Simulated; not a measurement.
# Ba2Ti2O6, PBE +U: a self-consistent calculation at fixed positions

Program: an electronic-structure code (development build), plane waves with its own PAW datasets. The cell matches entry 9014230 of the Crystallography Open Database, at 1.046 times its volume per atom.

## Input

Lengths are in Å, energies in eV and positions fractional. Keys for the starting density, mixing and convergence are left out.

```yaml
crystal:
  lattice:
    - [4.06399504, 0.0, 0.0]
    - [0.0226973, 8.12794948, 0.0]
    - [0.01134865, 0.0113182, 4.06396459]
  atoms:
    - { symbol: Ba, position: [0.0, 0.0, 0.0], spin: 0.0 }
    - { symbol: Ba, position: [0.0, 0.5, 0.0], spin: 0.0 }
    - { symbol: Ti, position: [0.488, 0.244, 0.488], spin: 1.0 }
    - { symbol: Ti, position: [0.488, 0.744, 0.488], spin: 1.0 }
    - { symbol: O, position: [0.5116, 0.2558, 0.0195], spin: 0.0 }
    - { symbol: O, position: [0.5116, 0.7558, 0.0195], spin: 0.0 }
    - { symbol: O, position: [0.0195, 0.2558, 0.5116], spin: 0.0 }
    - { symbol: O, position: [0.0195, 0.7558, 0.5116], spin: 0.0 }
    - { symbol: O, position: [0.5116, 0.00975, 0.5116], spin: 0.0 }
    - { symbol: O, position: [0.5116, 0.50975, 0.5116], spin: 0.0 }
kpoints:
  mp_grid: { grid: [5, 3, 5], shift: [0.5, 0.0, 0.5] }
magnetization:
  spin_polarized: true
scf:
  occupations: { method: fermi_dirac }
  lower_state_search: "off"
hamiltonian:
  pseudopotentials: { kind: paw }
  xc: pbe
  hubbard:
    projectors: all-electron-ortho-atomic
    sites: [{ species: Ti, l: d, u_eff: 1.35 }]
basis:
  ecutwfc: 420
```

## Result

- Free energy: -20316.8221 eV per cell, -2031.6822 eV per atom (its zero depends on the PAW datasets)
- Energy extrapolated to zero smearing: -20316.8221 eV per cell
- Valence electrons: 80
- k-points at the start of the run: 24
- Spin: collinear, with every site's spin moment under 0.01 μB

Electrons near each atom are the smooth valence density's integral over a sphere (radii in Å: Ba 1.40, Ti 1.40, O 0.95). The spheres may overlap, only waves up to 11 Å⁻¹ are summed, and the values aren't ionic charges.

| Atom | Electrons |
|---|---|
| Ba 1 | 7.42 |
| Ba 2 | 7.42 |
| Ti 3 | 11.65 |
| Ti 4 | 11.65 |
| O 5 | 5.69 |
| O 6 | 5.69 |
| O 7 | 5.69 |
| O 8 | 5.69 |
| O 9 | 5.69 |
| O 10 | 5.69 |

Long-wave Fourier components of the smooth valence density, as its integral over the cell times exp(-iG·r), in electrons:

| h k l | d, Å | Re | Im |
|---|---|---|---|
| 1 0 0 | 4.064 | -17.0 | -1.11 |
| 0 0 1 | 4.064 | -17.0 | -1.11 |
| 0 2 0 | 4.064 | -17.0 | -1.11 |
| 1 0 1 | 2.878 | 11.4 | 4.32 |
| 0 2 1 | 2.878 | 11.4 | 4.32 |
| 1 2 0 | 2.878 | 11.4 | 4.32 |
| 1 0 -1 | 2.870 | 11.3 | 0.00 |
| 1 -2 0 | 2.870 | 11.3 | 0.00 |
| 0 2 -1 | 2.870 | 11.3 | 0.00 |
| 1 2 1 | 2.353 | 14.0 | -8.62 |
| 1 2 -1 | 2.344 | 14.3 | -2.88 |
| 1 -2 -1 | 2.344 | 14.3 | 2.88 |
| 1 -2 1 | 2.344 | 14.3 | -2.88 |
| 2 0 0 | 2.032 | 29.9 | -1.90 |

This state isn't known to be the ground state.
